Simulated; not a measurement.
# BaAg5, r2SCAN: a self-consistent calculation at fixed positions

Program: an electronic-structure code (development build), plane waves with its own PAW datasets. The cell is strained, with displaced atoms. It was generated, and needn't be a real material.

## Input

Lengths are in Å, energies in eV and positions fractional. Keys for the starting density, mixing and convergence are left out.

```yaml
crystal:
  lattice:
    - [5.678945, 0.019413, -0.00553]
    - [-2.82266, 4.905412, 0.002328]
    - [-0.004395, -0.000401, 4.50585]
  atoms:
    - { symbol: Ba, position: [0.011607, 0.986639, 0.03057] }
    - { symbol: Ag, position: [0.311879, 0.656161, 0.961612] }
    - { symbol: Ag, position: [0.690453, 0.335701, 0.96437] }
    - { symbol: Ag, position: [0.488413, 0.038362, 0.505379] }
    - { symbol: Ag, position: [0.484716, 0.532009, 0.488489] }
    - { symbol: Ag, position: [0.982283, 0.488956, 0.489469] }
kpoints:
  mp_grid: { grid: [4, 4, 4], shift: [0.5, 0.5, 0.0] }
magnetization:
  spin_polarized: false
scf:
  occupations: { method: fermi_dirac }
  lower_state_search: "off"
hamiltonian:
  pseudopotentials: { kind: paw }
  xc: r2scan
basis:
  ecutwfc: 500
```

## Result

- Free energy: -43984.5955 eV per cell, -7330.7659 eV per atom (its zero depends on the PAW datasets)
- Energy extrapolated to zero smearing: -43984.5559 eV per cell
- Valence electrons: 105
- k-points at the start of the run: 32
- Spin: not polarised

Electrons near each atom are the smooth valence density's integral over a sphere (radii in Å: Ba 1.40, Ag 1.40). The spheres may overlap, only waves up to 11 Å⁻¹ are summed, and the values aren't ionic charges.

| Atom | Electrons |
|---|---|
| Ba 1 | 7.40 |
| Ag 2 | 18.22 |
| Ag 3 | 18.25 |
| Ag 4 | 18.21 |
| Ag 5 | 18.19 |
| Ag 6 | 18.25 |

Long-wave Fourier components of the smooth valence density, as the integral over the cell of the density times exp(-iG·r), in electrons:

| h k l | d, Å | Re | Im |
|---|---|---|---|
| 1 0 0 | 4.932 | -21.9 | -1.31 |
| 0 1 0 | 4.915 | -27.3 | -1.66 |
| 1 -1 0 | 4.903 | -28.7 | -1.30 |
| 0 0 1 | 4.506 | -10.6 | 4.46 |
| 1 0 -1 | 3.329 | 7.54 | 4.10 |
| 1 0 1 | 3.324 | 7.89 | -2.84 |
| 0 1 -1 | 3.322 | 3.26 | 3.20 |
| 0 1 1 | 3.321 | 3.66 | -0.41 |
| 1 -1 -1 | 3.320 | 1.99 | 5.53 |
| 1 -1 1 | 3.315 | 1.92 | -4.23 |
| 1 1 0 | 2.847 | 15.1 | -0.96 |
| 2 -1 0 | 2.839 | 14.5 | -3.54 |
| 1 -2 0 | 2.830 | 18.2 | -14.6 |
| 2 0 0 | 2.466 | 18.2 | 5.86 |

This state isn't known to be the ground state.
